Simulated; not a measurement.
# Ca8O16H16, a composed functional: a self-consistent calculation at fixed positions

Program: an electronic-structure code (development build), plane waves with its own PAW datasets. The cell is a slab in vacuum. It was generated, and needn't be a real material.

## Input

Lengths are in Å, energies in eV and positions fractional. Keys for the starting density, mixing and convergence are left out.

```yaml
crystal:
  lattice:
    - [4.751526, 0.0, 0.0]
    - [-0.079962, -6.100975, 0.0]
    - [0.0, 0.0, 29.52648718]
  atoms:
    - { symbol: Ca, position: [0.992123, 0.255701, 0.289178] }
    - { symbol: Ca, position: [0.976924, 0.782231, 0.35028157] }
    - { symbol: Ca, position: [0.985455, 0.27477, 0.40852581] }
    - { symbol: Ca, position: [0.982774, 0.767303, 0.47210527] }
    - { symbol: Ca, position: [0.987788, 0.275859, 0.53187376] }
    - { symbol: Ca, position: [0.962629, 0.794229, 0.59143927] }
    - { symbol: Ca, position: [0.961537, 0.292593, 0.64932919] }
    - { symbol: Ca, position: [0.951928, 0.797432, 0.70790593] }
    - { symbol: O, position: [0.229786, 0.591087, 0.29025625] }
    - { symbol: O, position: [0.213845, 0.085794, 0.35189384] }
    - { symbol: O, position: [0.201862, 0.613904, 0.41172418] }
    - { symbol: O, position: [0.200911, 0.109126, 0.46964175] }
    - { symbol: O, position: [0.205127, 0.587572, 0.53158056] }
    - { symbol: O, position: [0.198558, 0.120305, 0.58789095] }
    - { symbol: O, position: [0.211465, 0.609677, 0.65047437] }
    - { symbol: O, position: [0.196476, 0.12424, 0.71190316] }
    - { symbol: O, position: [0.757652, 0.921531, 0.29129011] }
    - { symbol: O, position: [0.77212, 0.436115, 0.34876314] }
    - { symbol: O, position: [0.748779, 0.931887, 0.40583529] }
    - { symbol: O, position: [0.729207, 0.435928, 0.46782794] }
    - { symbol: O, position: [0.739302, 0.944814, 0.53209058] }
    - { symbol: O, position: [0.724883, 0.450651, 0.59393771] }
    - { symbol: O, position: [0.696133, 0.947531, 0.64671433] }
    - { symbol: O, position: [0.718303, 0.46622, 0.70753197] }
    - { symbol: H, position: [0.420601, 0.566976, 0.28787712] }
    - { symbol: H, position: [0.445064, 0.091873, 0.35104187] }
    - { symbol: H, position: [0.428654, 0.607677, 0.40806599] }
    - { symbol: H, position: [0.413878, 0.094417, 0.46916374] }
    - { symbol: H, position: [0.400381, 0.596867, 0.52927419] }
    - { symbol: H, position: [0.396234, 0.102717, 0.58936571] }
    - { symbol: H, position: [0.377991, 0.633326, 0.64640803] }
    - { symbol: H, position: [0.38791, 0.12945, 0.71212288] }
    - { symbol: H, position: [0.544911, 0.915423, 0.28992375] }
    - { symbol: H, position: [0.569849, 0.417625, 0.34893048] }
    - { symbol: H, position: [0.543667, 0.933541, 0.40914133] }
    - { symbol: H, position: [0.56054, 0.4522, 0.46724589] }
    - { symbol: H, position: [0.537316, 0.945028, 0.52904791] }
    - { symbol: H, position: [0.530676, 0.455411, 0.58946975] }
    - { symbol: H, position: [0.507781, 0.97338, 0.64957511] }
    - { symbol: H, position: [0.512063, 0.455269, 0.71012354] }
kpoints:
  mp_grid: { grid: [4, 3, 1], shift: [0.0, 0.5, 0.0] }
magnetization:
  spin_polarized: false
scf:
  occupations: { method: fermi_dirac, width: 0.0127 }
  lower_state_search: "off"
hamiltonian:
  pseudopotentials: { kind: paw }
  xc: { exchange: rpw86, correlation: lyp }
efield:
  axis: 3
  dipole_correction: true
  amplitude: -0.278
basis:
  ecutwfc: 420
```

## Result

- Free energy: -24166.0598 eV per cell, -604.1515 eV per atom (its zero depends on the PAW datasets)
- Energy extrapolated to zero smearing: -24166.0598 eV per cell
- Valence electrons: 192
- k-points at the start of the run: 7
- Spin: not polarised

Electrons near each atom are the smooth valence density's integral over a sphere (radii in Å: Ca 1.40, O 0.95, H 0.66). The spheres may overlap, only waves up to 11 Å⁻¹ are summed, and the values aren't ionic charges.

| Atom | Electrons |
|---|---|
| Ca 1 | 8.50 |
| Ca 2 | 8.82 |
| Ca 3 | 8.69 |
| Ca 4 | 8.64 |
| Ca 5 | 8.75 |
| Ca 6 | 8.67 |
| Ca 7 | 8.66 |
| Ca 8 | 8.50 |
| O 9 | 5.84 |
| O 10 | 5.77 |
| O 11 | 5.77 |
| O 12 | 5.82 |
| O 13 | 5.92 |
| O 14 | 5.92 |
| O 15 | 6.02 |
| O 16 | 5.86 |
| O 17 | 5.78 |
| O 18 | 5.87 |
| O 19 | 5.86 |
| O 20 | 6.02 |
| O 21 | 5.88 |
| O 22 | 5.90 |
| O 23 | 5.91 |
| O 24 | 5.80 |
| H 25 | 1.19 |
| H 26 | 0.78 |
| H 27 | 0.81 |
| H 28 | 0.94 |
| H 29 | 1.16 |
| H 30 | 1.11 |
| H 31 | 1.58 |
| H 32 | 1.23 |
| H 33 | 0.95 |
| H 34 | 1.06 |
| H 35 | 1.03 |
| H 36 | 1.59 |
| H 37 | 1.07 |
| H 38 | 1.15 |
| H 39 | 1.21 |
| H 40 | 1.01 |

Long-wave Fourier components of the smooth valence density, as its integral over the cell times exp(-iG·r), in electrons:

| h k l | d, Å | Re | Im |
|---|---|---|---|
| 0 0 1 | 29.526 | -127 | 0.15 |
| 0 0 2 | 14.763 | 7.72 | -0.70 |
| 0 0 3 | 9.842 | 43.6 | 1.19 |
| 0 0 4 | 7.382 | -10.6 | -0.96 |
| 0 1 0 | 6.101 | 0.50 | 0.08 |
| 0 1 1 | 5.975 | -0.61 | -0.78 |
| 0 1 -1 | 5.975 | 0.41 | 0.92 |
| 0 0 5 | 5.905 | -23.0 | 0.35 |
| 0 1 2 | 5.638 | -1.09 | 0.70 |
| 0 1 -2 | 5.638 | -0.03 | -2.08 |
| 0 1 3 | 5.186 | 2.72 | 1.12 |
| 0 1 -3 | 5.186 | -1.05 | 1.86 |
| 0 0 6 | 4.921 | 7.73 | -0.17 |
| 1 0 0 | 4.751 | 57.0 | 8.73 |

This state isn't known to be the ground state.
